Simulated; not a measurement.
# ZrF2, a composed functional: a self-consistent calculation at fixed positions

Program: an electronic-structure code (development build), plane waves with its own PAW datasets. The cell is a known structure type with other elements put in, then strained and with its atoms displaced. It was generated, and needn't be a real material.

## Input

Lengths are in Å, energies in eV and positions fractional. Keys for the starting density, mixing and convergence are left out.

```yaml
crystal:
  lattice:
    - [0.099666, 2.477295, 2.577661]
    - [2.592752, 0.02634, 2.650987]
    - [2.619947, 2.577817, -0.000855]
  atoms:
    - { symbol: Zr, position: [0.984525, 0.979299, 0.039881] }
    - { symbol: F, position: [0.24824, 0.247386, 0.205354] }
    - { symbol: F, position: [0.749426, 0.762122, 0.75393] }
kpoints:
  mp_grid: { grid: [6, 6, 6], shift: [0.0, 0.5, 0.5] }
magnetization:
  spin_polarized: false
scf:
  occupations: { method: fermi_dirac }
  lower_state_search: "off"
hamiltonian:
  pseudopotentials: { kind: paw }
  xc: { exchange: rpw86, correlation: none }
basis:
  ecutwfc: 420
```

## Result

- Free energy: -5781.4539 eV per cell, -1927.1513 eV per atom (its zero depends on the PAW datasets)
- Energy extrapolated to zero smearing: -5781.4280 eV per cell
- Valence electrons: 26
- k-points at the start of the run: 108
- Spin: not polarised

Electrons near each atom are the smooth valence density's integral over a sphere (radii in Å: Zr 1.40, F 0.96). The spheres may overlap, only waves up to 11 Å⁻¹ are summed, and the values aren't ionic charges.

| Atom | Electrons |
|---|---|
| Zr 1 | 10.40 |
| F 2 | 6.87 |
| F 3 | 6.85 |

Long-wave Fourier components of the smooth valence density, as its integral over the cell times exp(-iG·r), in electrons:

| h k l | d, Å | Re | Im |
|---|---|---|---|
| 0 0 1 | 3.007 | 7.41 | -1.32 |
| 1 1 1 | 3.005 | 3.77 | -0.40 |
| 0 1 0 | 2.961 | 6.28 | 0.76 |
| 1 0 0 | 2.851 | 5.59 | 0.55 |
| 1 1 0 | 2.613 | -5.04 | 1.39 |
| 0 1 1 | 2.553 | -4.74 | -1.54 |
| 1 0 1 | 2.511 | -4.81 | -2.03 |
| 1 2 1 | 1.853 | 9.84 | 0.84 |
| 0 1 -1 | 1.838 | 9.67 | -0.20 |
| 1 1 2 | 1.837 | 9.21 | 0.91 |
| 1 0 -1 | 1.800 | 9.37 | -0.04 |
| 2 1 1 | 1.784 | 9.28 | 0.97 |
| 1 -1 0 | 1.747 | 9.11 | 0.19 |
| 1 2 0 | 1.585 | 1.05 | 0.64 |

This state isn't known to be the ground state.
